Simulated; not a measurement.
# LuH2, r2SCAN: a self-consistent calculation at fixed positions

Program: an electronic-structure code (development build), plane waves with its own PAW datasets. The cell is disordered. It was generated, and needn't be a real material.

## Input

Lengths are in Å, energies in eV and positions fractional. Keys for the starting density, mixing and convergence are left out.

```yaml
crystal:
  lattice:
    - [2.95383, -0.326291, -0.660205]
    - [-0.112655, 3.388729, 0.4635]
    - [0.106532, -0.169568, 3.465672]
  atoms:
    - { symbol: Lu, position: [0.872438, 0.309066, 0.431993] }
    - { symbol: H, position: [0.425231, 0.105703, 0.872034] }
    - { symbol: H, position: [0.283495, 0.889078, 0.138718] }
kpoints:
  mp_grid: { grid: [6, 5, 5], shift: [0.5, 0.5, 0.5] }
magnetization:
  spin_polarized: false
scf:
  occupations: { method: gaussian, width: 0.1311 }
  lower_state_search: "off"
hamiltonian:
  pseudopotentials: { kind: paw }
  xc: r2scan
basis:
  ecutwfc: 500
```

## Result

- Free energy: -14775.1105 eV per cell, -4925.0368 eV per atom (its zero depends on the PAW datasets)
- Energy extrapolated to zero smearing: -14775.1016 eV per cell
- Valence electrons: 27
- k-points at the start of the run: 75
- Spin: not polarised

Electrons near each atom are the smooth valence density's integral over a sphere (radii in Å: Lu 1.40, H 0.66). The spheres may overlap, only waves up to 11 Å⁻¹ are summed, and the values aren't ionic charges.

| Atom | Electrons |
|---|---|
| Lu 1 | 22.94 |
| H 2 | 0.67 |
| H 3 | 0.62 |

Long-wave Fourier components of the smooth valence density, as its integral over the cell times exp(-iG·r), in electrons:

| h k l | d, Å | Re | Im |
|---|---|---|---|
| 0 0 1 | 3.408 | -15.8 | -7.66 |
| 0 1 0 | 3.368 | -5.47 | -17.0 |
| 1 0 0 | 2.958 | 11.0 | 11.2 |
| 0 1 1 | 2.467 | 0.32 | 15.1 |
| 1 0 -1 | 2.450 | -14.1 | -5.59 |
| 1 -1 0 | 2.416 | -14.4 | 4.85 |
| 0 1 -1 | 2.330 | 10.3 | 10.1 |
| 1 -1 -1 | 2.163 | 8.73 | -10.6 |
| 1 1 0 | 2.069 | 5.21 | -12.1 |
| 1 0 1 | 2.067 | -4.92 | -12.9 |
| 1 1 -1 | 1.838 | 0.19 | 11.8 |
| 1 -1 1 | 1.822 | 11.2 | 0.09 |
| 1 1 1 | 1.706 | -8.28 | 6.40 |
| 0 0 2 | 1.704 | 6.76 | 7.96 |

This state isn't known to be the ground state.
